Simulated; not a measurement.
# Bi2Be2N4, r2SCAN: a self-consistent calculation at fixed positions

Program: an electronic-structure code (development build), plane waves with its own PAW datasets. The cell is a known structure type with other elements put in, at an estimated volume. It was generated, and needn't be a real material.

## Input

Lengths are in Å, energies in eV and positions fractional. Keys for the starting density, mixing and convergence are left out.

```yaml
crystal:
  lattice:
    - [3.448986, 3.385388, 0.0]
    - [3.448986, -3.385388, 0.0]
    - [3.356458, 0.0, -4.343687]
  atoms:
    - { symbol: Bi, position: [0.1166, 0.8834, 0.75] }
    - { symbol: Bi, position: [0.8834, 0.1166, 0.25] }
    - { symbol: Be, position: [0.6255, 0.3745, 0.75] }
    - { symbol: Be, position: [0.3745, 0.6255, 0.25] }
    - { symbol: "N", position: [0.7151, 0.8645, 0.7492] }
    - { symbol: "N", position: [0.1355, 0.2849, 0.7508] }
    - { symbol: "N", position: [0.2849, 0.1355, 0.2508] }
    - { symbol: "N", position: [0.8645, 0.7151, 0.2492] }
kpoints:
  mp_grid: { grid: [4, 4, 4], shift: [0.0, 0.0, 0.5] }
magnetization:
  spin_polarized: false
scf:
  occupations: { method: gaussian, width: 0.0551 }
  lower_state_search: "off"
hamiltonian:
  pseudopotentials: { kind: paw }
  xc: r2scan
basis:
  ecutwfc: 500
```

## Result

- Free energy: -26537.6174 eV per cell, -3317.2022 eV per atom (its zero depends on the PAW datasets)
- Energy extrapolated to zero smearing: -26537.6128 eV per cell
- Valence electrons: 54
- k-points at the start of the run: 20
- Spin: not polarised

Electrons near each atom are the smooth valence density's integral over a sphere (radii in Å: Bi 1.40, Be 1.31, N 1.02). The spheres may overlap, only waves up to 11 Å⁻¹ are summed, and the values aren't ionic charges.

| Atom | Electrons |
|---|---|
| Bi 1 | 13.47 |
| Bi 2 | 13.47 |
| Be 3 | 1.20 |
| Be 4 | 1.20 |
| N 5 | 4.95 |
| N 6 | 4.95 |
| N 7 | 4.95 |
| N 8 | 4.95 |

Long-wave Fourier components of the smooth valence density, as its integral over the cell times exp(-iG·r), in electrons:

| h k l | d, Å | Re | Im |
|---|---|---|---|
| 0 1 0 | 4.249 | 18.0 | 0.00 |
| 1 0 0 | 4.249 | 18.0 | 0.00 |
| 0 1 1 | 4.196 | -10.8 | 0.00 |
| 1 0 1 | 4.196 | 10.8 | 0.00 |
| 1 -1 0 | 3.385 | 10.7 | 0.00 |
| 1 1 0 | 2.729 | 3.39 | 0.00 |
| 1 1 2 | 2.673 | -3.19 | 0.00 |
| 1 -1 1 | 2.670 | 4.01 | 0.00 |
| 1 -1 -1 | 2.670 | -4.01 | 0.00 |
| 0 1 -1 | 2.500 | 7.17 | 0.00 |
| 1 0 -1 | 2.500 | -7.17 | 0.00 |
| 0 1 2 | 2.468 | -11.4 | 0.00 |
| 1 0 2 | 2.468 | -11.4 | 0.00 |
| 0 2 1 | 2.416 | -20.2 | 0.00 |

This state isn't known to be the ground state.
